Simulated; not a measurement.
# Ba2O6MnW, a composed functional: a self-consistent calculation at fixed positions

Program: an electronic-structure code (development build), plane waves with its own PAW datasets. The cell is a slab in vacuum. It was generated, and needn't be a real material.

## Input

Lengths are in Å, energies in eV and positions fractional. Keys for the starting density, mixing and convergence are left out.

```yaml
crystal:
  lattice:
    - [5.627814, 0.0, 0.0]
    - [2.793289, -4.915569, 0.0]
    - [0.0, 0.0, 17.694209]
  atoms:
    - { symbol: Ba, position: [0.29206, 0.289622, 0.03375] }
    - { symbol: Ba, position: [0.964151, 0.959521, 0.165729] }
    - { symbol: O, position: [0.291119, 0.788492, 0.035055] }
    - { symbol: O, position: [0.796962, 0.29784, 0.031593] }
    - { symbol: O, position: [0.963224, 0.450557, 0.167883] }
    - { symbol: O, position: [0.467441, 0.953414, 0.167569] }
    - { symbol: O, position: [0.466821, 0.45508, 0.165588] }
    - { symbol: O, position: [0.788568, 0.786227, 0.032516] }
    - { symbol: Mn, position: [0.300573, 0.288213, 0.236459] }
    - { symbol: W, position: [0.623481, 0.623673, 0.100659] }
kpoints:
  mp_grid: { grid: [4, 4, 1], shift: [0.0, 0.0, 0.0] }
magnetization:
  spin_polarized: false
scf:
  occupations: { method: fermi_dirac }
  lower_state_search: "off"
hamiltonian:
  pseudopotentials: { kind: paw }
  xc: { exchange: r2scan, correlation: pbesol }
basis:
  ecutwfc: 500
```

## Result

- Free energy: -29688.9260 eV per cell, -2968.8926 eV per atom (its zero depends on the PAW datasets)
- Energy extrapolated to zero smearing: -29688.7970 eV per cell
- Valence electrons: 85
- k-points at the start of the run: 10
- Spin: not polarised

Electrons near each atom are the smooth valence density's integral over a sphere (radii in Å: Ba 1.40, O 0.95, Mn 1.40, W 1.40). The spheres may overlap, only waves up to 11 Å⁻¹ are summed, and the values aren't ionic charges.

| Atom | Electrons |
|---|---|
| Ba 1 | 7.36 |
| Ba 2 | 7.38 |
| O 3 | 5.63 |
| O 4 | 5.62 |
| O 5 | 5.71 |
| O 6 | 5.73 |
| O 7 | 5.75 |
| O 8 | 5.62 |
| Mn 9 | 14.24 |
| W 10 | 12.82 |

Long-wave Fourier components of the smooth valence density, as the integral over the cell of the density times exp(-iG·r), in electrons:

| h k l | d, Å | Re | Im |
|---|---|---|---|
| 0 0 1 | 17.694 | 53.2 | -52.3 |
| 0 0 2 | 8.847 | 0.97 | -48.1 |
| 0 0 3 | 5.898 | -11.6 | -12.2 |
| 0 1 0 | 4.916 | -10.2 | -5.63 |
| 1 0 0 | 4.893 | -10.8 | -5.02 |
| 1 1 0 | 4.875 | -10.6 | -3.89 |
| 0 1 1 | 4.736 | -14.3 | 11.1 |
| 0 1 -1 | 4.736 | 1.86 | -2.59 |
| 1 0 1 | 4.716 | -13.6 | 12.3 |
| 1 0 -1 | 4.716 | 1.80 | -3.41 |
| 1 1 1 | 4.700 | -0.53 | 2.40 |
| 1 1 -1 | 4.700 | -1.43 | -18.0 |
| 0 0 4 | 4.424 | 7.47 | 1.44 |
| 0 1 2 | 4.297 | 4.57 | 20.5 |

This state isn't known to be the ground state. Spin polarisation was switched off, and a magnetic state may lie much lower.
